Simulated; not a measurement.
# N6PtNa2H6, PBE: a self-consistent calculation at fixed positions

Program: an electronic-structure code (development build), plane waves with its own PAW datasets. The cell is a known structure type with other elements put in, then strained and with its atoms displaced. It was generated, and needn't be a real material.

## Input

Lengths are in Å, energies in eV and positions fractional. Keys for the starting density, mixing and convergence are left out.

```yaml
crystal:
  lattice:
    - [2.920463, 5.136321, 0.071536]
    - [-3.051859, 5.212183, 0.106657]
    - [-0.02864, 0.083896, 5.0529]
  atoms:
    - { symbol: "N", position: [0.306029, 0.714745, 0.278298] }
    - { symbol: "N", position: [0.970112, 0.313904, 0.240254] }
    - { symbol: "N", position: [0.71544, 0.005851, 0.228578] }
    - { symbol: "N", position: [0.678407, 0.27164, 0.738943] }
    - { symbol: "N", position: [0.027704, 0.705937, 0.724055] }
    - { symbol: "N", position: [0.272931, 0.011257, 0.750369] }
    - { symbol: Pt, position: [0.989453, 0.000943, 0.997045] }
    - { symbol: Na, position: [0.329214, 0.33929, 0.989601] }
    - { symbol: Na, position: [0.677731, 0.643413, 0.008807] }
    - { symbol: H, position: [0.335618, 0.813026, 0.39634] }
    - { symbol: H, position: [0.86442, 0.325396, 0.402211] }
    - { symbol: H, position: [0.789875, 0.856258, 0.418299] }
    - { symbol: H, position: [0.646095, 0.23022, 0.580449] }
    - { symbol: H, position: [0.150029, 0.644721, 0.608982] }
    - { symbol: H, position: [0.190375, 0.15337, 0.614664] }
kpoints:
  mp_grid: { grid: [4, 4, 4], shift: [0.0, 0.5, 0.0] }
magnetization:
  spin_polarized: false
scf:
  occupations: { method: fermi_dirac }
  lower_state_search: "off"
hamiltonian:
  pseudopotentials: { kind: paw }
  xc: pbe
basis:
  ecutwfc: 420
```

## Result

- Free energy: -17883.1194 eV per cell, -1192.2080 eV per atom (its zero depends on the PAW datasets)
- Energy extrapolated to zero smearing: -17882.9548 eV per cell
- Valence electrons: 72
- k-points at the start of the run: 32
- Spin: not polarised

Electrons near each atom are the smooth valence density's integral over a sphere (radii in Å: N 1.02, Pt 1.40, Na 1.40, H 0.66). The spheres may overlap, only waves up to 11 Å⁻¹ are summed, and the values aren't ionic charges.

| Atom | Electrons |
|---|---|
| N 1 | 4.83 |
| N 2 | 4.80 |
| N 3 | 4.72 |
| N 4 | 4.93 |
| N 5 | 4.95 |
| N 6 | 4.84 |
| Pt 7 | 17.02 |
| Na 8 | 8.43 |
| Na 9 | 8.41 |
| H 10 | 1.14 |
| H 11 | 1.00 |
| H 12 | 0.67 |
| H 13 | 1.22 |
| H 14 | 1.34 |
| H 15 | 1.00 |

Long-wave Fourier components of the smooth valence density, as its integral over the cell times exp(-iG·r), in electrons:

| h k l | d, Å | Re | Im |
|---|---|---|---|
| 0 1 0 | 5.228 | 10.5 | -1.11 |
| 1 1 0 | 5.171 | 13.6 | 1.46 |
| 1 0 0 | 5.115 | 11.7 | 0.86 |
| 0 0 1 | 5.051 | 25.6 | 0.53 |
| 0 1 1 | 3.682 | 6.27 | -0.75 |
| 1 1 1 | 3.675 | 1.18 | 0.43 |
| 1 0 1 | 3.607 | 8.39 | 1.98 |
| 0 1 -1 | 3.585 | 2.76 | -2.60 |
| 1 0 -1 | 3.581 | 2.01 | 1.80 |
| 1 1 -1 | 3.554 | 7.29 | -0.13 |
| 1 2 0 | 3.018 | 15.4 | 2.14 |
| 1 -1 0 | 2.985 | 12.4 | -0.67 |
| 2 1 0 | 2.953 | 12.6 | 0.74 |
| 1 2 1 | 2.632 | 37.9 | 2.31 |

This state isn't known to be the ground state.
